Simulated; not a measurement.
# Pb2K2As2, r2SCAN: a self-consistent calculation at fixed positions

Program: an electronic-structure code (development build), plane waves with its own PAW datasets. The cell is a known structure type with other elements put in, at an estimated volume. It was generated, and needn't be a real material.

## Input

Lengths are in Å, energies in eV and positions fractional. Keys for the starting density, mixing and convergence are left out.

```yaml
crystal:
  lattice:
    - [0.0, 3.868585, 0.0]
    - [6.874991, -1.934292, 0.0]
    - [1.907391, 0.0, -6.439244]
  atoms:
    - { symbol: Pb, position: [0.362, 0.724, 0.851] }
    - { symbol: Pb, position: [0.638, 0.276, 0.149] }
    - { symbol: K, position: [0.128, 0.256, 0.654] }
    - { symbol: K, position: [0.872, 0.744, 0.346] }
    - { symbol: As, position: [0.748, 0.496, 0.76] }
    - { symbol: As, position: [0.252, 0.504, 0.24] }
kpoints:
  mp_grid: { grid: [5, 3, 3], shift: [0.5, 0.5, 0.5] }
magnetization:
  spin_polarized: false
scf:
  occupations: { method: fermi_dirac }
  lower_state_search: "off"
hamiltonian:
  pseudopotentials: { kind: paw }
  xc: r2scan
basis:
  ecutwfc: 500
```

## Result

- Free energy: -36655.9322 eV per cell, -6109.3220 eV per atom (its zero depends on the PAW datasets)
- Energy extrapolated to zero smearing: -36655.9317 eV per cell
- Valence electrons: 76
- k-points at the start of the run: 23
- Spin: not polarised

Electrons near each atom are the smooth valence density's integral over a sphere (radii in Å: Pb 1.40, K 1.40, As 1.40). The spheres may overlap, only waves up to 11 Å⁻¹ are summed, and the values aren't ionic charges.

| Atom | Electrons |
|---|---|
| Pb 1 | 12.18 |
| Pb 2 | 12.18 |
| K 3 | 7.99 |
| K 4 | 7.99 |
| As 5 | 14.39 |
| As 6 | 14.39 |

Long-wave Fourier components of the smooth valence density, as its integral over the cell times exp(-iG·r), in electrons:

| h k l | d, Å | Re | Im |
|---|---|---|---|
| 0 1 0 | 6.592 | -32.0 | 0.00 |
| 0 0 1 | 6.439 | 7.16 | 0.00 |
| 0 1 1 | 5.443 | -8.80 | 0.00 |
| 0 1 -1 | 4.065 | 1.56 | 0.00 |
| 1 -1 0 | 3.712 | -3.98 | 0.00 |
| 1 0 0 | 3.712 | -3.98 | 0.00 |
| 0 2 1 | 3.344 | 0.51 | 0.00 |
| 1 -1 -1 | 3.333 | -15.7 | 0.00 |
| 1 0 1 | 3.333 | -15.7 | 0.00 |
| 0 2 0 | 3.296 | -4.83 | 0.00 |
| 0 1 2 | 3.284 | -3.46 | 0.00 |
| 0 0 2 | 3.220 | -29.9 | 0.00 |
| 1 0 -1 | 3.110 | -5.11 | 0.00 |
| 1 -1 1 | 3.110 | -5.11 | 0.00 |

This state isn't known to be the ground state.
